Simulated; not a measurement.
# BaMg2Si2, PBE: a self-consistent calculation at fixed positions

Program: an electronic-structure code (development build), plane waves with its own PAW datasets. The cell is strained, with displaced atoms. It was generated, and needn't be a real material.

## Input

Lengths are in Å, energies in eV and positions fractional. Keys for the starting density, mixing and convergence are left out.

```yaml
crystal:
  lattice:
    - [0.074716, 4.733247, -0.003066]
    - [4.676183, 0.074716, 0.056438]
    - [2.308149, 2.407638, -5.683256]
  atoms:
    - { symbol: Ba, position: [0.957683, 0.008421, 0.001444] }
    - { symbol: Mg, position: [0.734265, 0.220081, 0.489803] }
    - { symbol: Mg, position: [0.263503, 0.714052, 0.498908] }
    - { symbol: Si, position: [0.370487, 0.362125, 0.229135] }
    - { symbol: Si, position: [0.572827, 0.655773, 0.786391] }
kpoints:
  mp_grid: { grid: [4, 4, 3], shift: [0.5, 0.5, 0.5] }
magnetization:
  spin_polarized: false
scf:
  occupations: { method: fermi_dirac }
  lower_state_search: "off"
hamiltonian:
  pseudopotentials: { kind: paw }
  xc: pbe
basis:
  ecutwfc: 420
```

## Result

- Free energy: -11070.1841 eV per cell, -2214.0368 eV per atom (its zero depends on the PAW datasets)
- Energy extrapolated to zero smearing: -11070.1629 eV per cell
- Valence electrons: 38
- k-points at the start of the run: 24
- Spin: not polarised

Electrons near each atom are the smooth valence density's integral over a sphere (radii in Å: Ba 1.40, Mg 1.40, Si 1.40). The spheres may overlap, only waves up to 11 Å⁻¹ are summed, and the values aren't ionic charges.

| Atom | Electrons |
|---|---|
| Ba 1 | 7.39 |
| Mg 2 | 8.95 |
| Mg 3 | 8.92 |
| Si 4 | 3.19 |
| Si 5 | 3.16 |

Long-wave Fourier components of the smooth valence density, as the integral over the cell of the density times exp(-iG·r), in electrons:

| h k l | d, Å | Re | Im |
|---|---|---|---|
| 0 0 1 | 5.709 | -9.46 | -0.72 |
| 1 0 1 | 4.374 | 4.19 | 1.11 |
| 1 0 0 | 4.368 | 0.37 | 0.84 |
| 0 1 0 | 4.362 | 2.67 | -0.20 |
| 0 1 1 | 4.289 | 1.47 | 0.04 |
| 1 1 1 | 3.379 | -7.48 | -2.63 |
| 1 -1 0 | 3.273 | -8.17 | 4.73 |
| 0 1 -1 | 2.986 | 5.69 | -0.08 |
| 1 0 2 | 2.968 | 2.46 | 0.78 |
| 1 0 -1 | 2.963 | 5.12 | 1.11 |
| 1 1 0 | 2.928 | 16.8 | 3.67 |
| 0 1 2 | 2.917 | 4.39 | -0.20 |
| 1 1 2 | 2.888 | 17.0 | 4.48 |
| 1 -1 1 | 2.862 | 16.3 | -1.37 |

This state isn't known to be the ground state.
